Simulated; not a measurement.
# Ba3CrTa2O9, r2SCAN: a self-consistent calculation at fixed positions

Program: an electronic-structure code (development build), plane waves with its own PAW datasets. The cell is a known structure type with other elements put in, at an estimated volume. It was generated, and needn't be a real material.

## Input

Lengths are in Å, energies in eV and positions fractional. Keys for the starting density, mixing and convergence are left out.

```yaml
crystal:
  lattice:
    - [5.74070362, 0.0, 0.0]
    - [-2.87034681, 4.97159472, 0.0]
    - [0.0, 0.0, 7.05303654]
  atoms:
    - { symbol: Ba, position: [0.33333, 0.66667, 0.665] }
    - { symbol: Ba, position: [0.66667, 0.33333, 0.335] }
    - { symbol: Ba, position: [0.0, 0.0, 0.0] }
    - { symbol: Cr, position: [0.0, 0.0, 0.5] }
    - { symbol: Ta, position: [0.33333, 0.66667, 0.1776] }
    - { symbol: Ta, position: [0.66667, 0.33333, 0.8224] }
    - { symbol: O, position: [0.5, 0.0, 0.0] }
    - { symbol: O, position: [0.0, 0.5, 0.0] }
    - { symbol: O, position: [0.5, 0.5, 0.0] }
    - { symbol: O, position: [0.17082, 0.34164, 0.32515] }
    - { symbol: O, position: [0.65836, 0.82918, 0.32515] }
    - { symbol: O, position: [0.17082, 0.82918, 0.32515] }
    - { symbol: O, position: [0.34164, 0.17082, 0.67485] }
    - { symbol: O, position: [0.82918, 0.65836, 0.67485] }
    - { symbol: O, position: [0.82918, 0.17082, 0.67485] }
kpoints:
  mp_grid: { grid: [4, 4, 3], shift: [0.0, 0.0, 0.0] }
magnetization:
  spin_polarized: false
scf:
  occupations: { method: methfessel_paxton, width: 0.035 }
  lower_state_search: "off"
hamiltonian:
  pseudopotentials: { kind: paw }
  xc: r2scan
basis:
  ecutwfc: 500
```

## Result

- Free energy: -46303.7538 eV per cell, -3086.9169 eV per atom (its zero depends on the PAW datasets)
- Energy extrapolated to zero smearing: -46303.7536 eV per cell
- Valence electrons: 124
- k-points at the start of the run: 9
- Spin: not polarised

Electrons near each atom are the smooth valence density's integral over a sphere (radii in Å: Ba 1.40, Cr 1.40, Ta 1.40, O 0.95). The spheres may overlap, only waves up to 11 Å⁻¹ are summed, and the values aren't ionic charges.

| Atom | Electrons |
|---|---|
| Ba 1 | 7.41 |
| Ba 2 | 7.41 |
| Ba 3 | 7.42 |
| Cr 4 | 13.47 |
| Ta 5 | 11.98 |
| Ta 6 | 11.98 |
| O 7 | 5.79 |
| O 8 | 5.79 |
| O 9 | 5.79 |
| O 10 | 5.78 |
| O 11 | 5.78 |
| O 12 | 5.78 |
| O 13 | 5.78 |
| O 14 | 5.78 |
| O 15 | 5.78 |

Long-wave Fourier components of the smooth valence density, as its integral over the cell times exp(-iG·r), in electrons:

| h k l | d, Å | Re | Im |
|---|---|---|---|
| 0 0 1 | 7.053 | -1.58 | 0.00 |
| 0 1 0 | 4.972 | 1.14 | 0.00 |
| 1 0 0 | 4.972 | 1.14 | 0.00 |
| 1 -1 0 | 4.972 | 1.14 | 0.00 |
| 0 1 1 | 4.064 | 0.05 | 0.00 |
| 0 1 -1 | 4.064 | -27.6 | 0.00 |
| 1 0 1 | 4.064 | -27.6 | 0.00 |
| 1 0 -1 | 4.064 | 0.05 | 0.00 |
| 1 -1 1 | 4.064 | 0.05 | 0.00 |
| 1 -1 -1 | 4.064 | -27.6 | 0.00 |
| 0 0 2 | 3.526 | -1.48 | 0.00 |
| 0 1 2 | 2.876 | 17.6 | 0.00 |
| 0 1 -2 | 2.876 | 4.43 | 0.00 |
| 1 0 2 | 2.876 | 4.43 | 0.00 |

This state isn't known to be the ground state.
